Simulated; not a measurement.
# SH2, HSE06: a self-consistent calculation at fixed positions

Program: an electronic-structure code (development build), plane waves with its own PAW datasets. The system is an isolated atom, molecule or cluster in a periodic box.

## Input

Lengths are in Å, energies in eV and positions fractional. Keys for the starting density, mixing and convergence are left out.

```yaml
crystal:
  lattice:
    - [13.013286, 0.0, 0.0]
    - [0.0, 12.454365, 0.0]
    - [0.0, 0.0, 13.935944]
  atoms:
    - { symbol: S, position: [0.539292608, 0.510165278, 0.504590996] }
    - { symbol: H, position: [0.47167956, 0.481382804, 0.430205308] }
    - { symbol: H, position: [0.460707392, 0.518617196, 0.569794692] }
kpoints:
  mp_grid: { grid: [1, 1, 1], shift: [0, 0, 0] }
magnetization:
  spin_polarized: false
scf:
  occupations: { method: fermi_dirac }
hamiltonian:
  pseudopotentials: { kind: paw }
  xc: hse06
basis:
  ecutwfc: 420
```

## Result

- Free energy: -934.6591 eV per cell, -311.5530 eV per atom (its zero depends on the PAW datasets)
- Valence electrons: 8
- k-points at the start of the run: 1
- Spin: not polarised

Electrons near each atom are the smooth valence density's integral over a sphere (radii in Å: S 1.32, H 0.66). The spheres may overlap, only waves up to 11 Å⁻¹ are summed, and the values aren't ionic charges.

| Atom | Electrons |
|---|---|
| S 1 | 5.54 |
| H 2 | 0.70 |
| H 3 | 0.73 |

Long-wave Fourier components of the smooth valence density, as its integral over the cell times exp(-iG·r), in electrons:

| h k l | d, Å | Re | Im |
|---|---|---|---|
| 0 0 1 | 13.936 | -7.57 | 0.17 |
| 1 0 0 | 13.013 | -7.46 | 1.08 |
| 0 1 0 | 12.454 | -7.58 | 0.37 |
| 1 0 1 | 9.511 | 7.04 | -1.22 |
| 1 0 -1 | 9.511 | 7.08 | -0.91 |
| 0 1 1 | 9.286 | 7.11 | -0.52 |
| 0 1 -1 | 9.286 | 7.23 | -0.20 |
| 1 1 0 | 8.998 | 7.00 | -1.36 |
| 1 -1 0 | 8.998 | 7.14 | -0.66 |
| 1 1 1 | 7.559 | -6.54 | 1.49 |
| 1 1 -1 | 7.559 | -6.70 | 1.16 |
| 1 -1 1 | 7.559 | -6.80 | 0.79 |
| 1 -1 -1 | 7.559 | -6.72 | 0.53 |
| 0 0 2 | 6.968 | 6.41 | -0.31 |

This state isn't known to be the ground state.
